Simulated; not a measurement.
# SrCoCl3, PBE +U: a self-consistent calculation at fixed positions

Program: an electronic-structure code (development build), plane waves with its own PAW datasets. The cell is a known structure type with other elements put in, then strained and with its atoms displaced. It was generated, and needn't be a real material.

## Input

Lengths are in Å, energies in eV and positions fractional. Keys for the starting density, mixing and convergence are left out.

```yaml
crystal:
  lattice:
    - [4.692003, -0.013242, 0.022022]
    - [-0.013242, 4.686355, -0.010993]
    - [0.022022, -0.010993, 4.707775]
  atoms:
    - { symbol: Sr, position: [0.002585, 0.018281, 0.985649] }
    - { symbol: Co, position: [0.51879, 0.505017, 0.497229] }
    - { symbol: Cl, position: [0.502247, 0.542915, 0.994214] }
    - { symbol: Cl, position: [0.971457, 0.493754, 0.511452] }
    - { symbol: Cl, position: [0.490694, 0.997896, 0.509215] }
kpoints:
  mp_grid: { grid: [4, 4, 4], shift: [0.0, 0.5, 0.0] }
magnetization:
  spin_polarized: true
scf:
  occupations: { method: methfessel_paxton, width: 0.2633 }
hamiltonian:
  pseudopotentials: { kind: paw }
  xc: pbe
  hubbard:
    projectors: all-electron-ortho-atomic
    sites: [{ species: Co, l: d, u_eff: 4.37 }]
    double_counting: amf
basis:
  ecutwfc: 420
```

## Result

- Free energy: -11916.9558 eV per cell, -2383.3912 eV per atom (its zero depends on the PAW datasets)
- Energy extrapolated to zero smearing: -11916.9566 eV per cell
- Valence electrons: 48
- k-points at the start of the run: 32
- Spin: collinear
- Total spin moment of the cell: about 0.0 μB

Electrons near each atom are the smooth valence density's integral over a sphere (radii in Å: Sr 1.40, Co 1.39, Cl 1.28). The spheres may overlap, only waves up to 11 Å⁻¹ are summed, and the values aren't ionic charges. The spin moments are the program's own, from other spheres that don't overlap.

| Atom | Electrons | Spin moment, μB |
|---|---|---|
| Sr 1 | 7.88 | 0.00 |
| Co 2 | 16.85 | 0.01 |
| Cl 3 | 6.35 | 0.03 |
| Cl 4 | 6.41 | -0.01 |
| Cl 5 | 6.35 | -0.02 |

Eigenvalues of the Hubbard occupation matrices (spin up; spin down):

- Co 2 3d: 0.08 0.97 0.97 0.97 0.97; 0.07 0.97 0.97 0.97 0.97

Long-wave Fourier components of the smooth valence density, as its integral over the cell times exp(-iG·r), in electrons:

| h k l | d, Å | Re | Im |
|---|---|---|---|
| 0 0 1 | 4.708 | -13.5 | 1.26 |
| 1 0 0 | 4.692 | -13.4 | 2.35 |
| 0 1 0 | 4.686 | -13.3 | 0.98 |
| 1 0 1 | 3.339 | 14.3 | -1.47 |
| 0 1 -1 | 3.329 | 14.4 | -0.30 |
| 1 -1 0 | 3.325 | 14.1 | -0.38 |
| 0 1 1 | 3.313 | 14.4 | 0.71 |
| 1 0 -1 | 3.308 | 14.2 | -2.69 |
| 1 1 0 | 3.306 | 14.0 | -4.95 |
| 1 -1 1 | 2.729 | 1.06 | 2.67 |
| 1 1 1 | 2.710 | 1.11 | 1.18 |
| 1 -1 -1 | 2.703 | 1.01 | 2.90 |
| 1 1 -1 | 2.701 | 0.85 | 1.43 |
| 0 0 2 | 2.354 | 20.8 | 0.55 |

This state isn't known to be the ground state.
